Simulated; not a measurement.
# Sm2O2, r2SCAN: a self-consistent calculation at fixed positions

Program: an electronic-structure code (development build), plane waves with its own PAW datasets. The cell is a known structure type with other elements put in, at an estimated volume. It was generated, and needn't be a real material.

## Input

Lengths are in Å, energies in eV and positions fractional. Keys for the starting density, mixing and convergence are left out.

```yaml
crystal:
  lattice:
    - [2.56517517, 2.56517517, 0.0]
    - [-2.56517517, 2.56517517, 0.0]
    - [0.0, 0.0, 5.13035034]
  atoms:
    - { symbol: Sm, position: [0.0, 0.0, 0.0], spin: 6.0 }
    - { symbol: Sm, position: [0.5, 0.5, 0.5], spin: 6.0 }
    - { symbol: O, position: [0.0, 0.0, 0.5] }
    - { symbol: O, position: [0.5, 0.5, 0.0] }
kpoints:
  mp_grid: { grid: [5, 5, 4], shift: [0.5, 0.5, 0.0] }
magnetization:
  spin_polarized: true
scf:
  occupations: { method: fermi_dirac, width: 0.0147 }
hamiltonian:
  pseudopotentials: { kind: paw }
  xc: r2scan
basis:
  ecutwfc: 500
```

## Result

- Free energy: -17660.5777 eV per cell, -4415.1444 eV per atom (its zero depends on the PAW datasets)
- Energy extrapolated to zero smearing: -17660.5760 eV per cell
- Valence electrons: 44
- k-points at the start of the run: 51 (the crystal's symmetry wasn't imposed)
- Spin: collinear
- Total spin moment of the cell: about 11.9 μB

Electrons near each atom are the smooth valence density's integral over a sphere (radii in Å: Sm 1.40, O 0.95). The spheres may overlap, only waves up to 11 Å⁻¹ are summed, and the values aren't ionic charges. The spin moments are the program's own, from other spheres that don't overlap.

| Atom | Electrons | Spin moment, μB |
|---|---|---|
| Sm 1 | 13.82 | 5.60 |
| Sm 2 | 13.82 | 5.60 |
| O 3 | 5.65 | -0.08 |
| O 4 | 5.65 | -0.08 |

Long-wave Fourier components of the smooth valence density, as its integral over the cell times exp(-iG·r), in electrons:

| h k l | d, Å | Re | Im |
|---|---|---|---|
| 0 1 1 | 2.962 | 8.36 | 0.00 |
| 0 1 -1 | 2.962 | 8.36 | 0.00 |
| 1 0 1 | 2.962 | 8.36 | 0.00 |
| 1 0 -1 | 2.962 | 8.36 | 0.00 |
| 0 0 2 | 2.565 | 23.1 | 0.00 |
| 1 1 0 | 2.565 | 23.1 | 0.00 |
| 1 -1 0 | 2.565 | 23.1 | 0.00 |
| 0 2 0 | 1.814 | 13.7 | 0.00 |
| 1 1 2 | 1.814 | 13.7 | 0.00 |
| 1 1 -2 | 1.814 | 13.7 | 0.00 |
| 1 -1 2 | 1.814 | 13.7 | 0.00 |
| 1 -1 -2 | 1.814 | 13.7 | 0.00 |
| 2 0 0 | 1.814 | 13.7 | 0.00 |
| 0 2 1 | 1.710 | -0.05 | 0.00 |

This state isn't known to be the ground state. An open f shell has many self-consistent states, and a run often ends in a higher one.
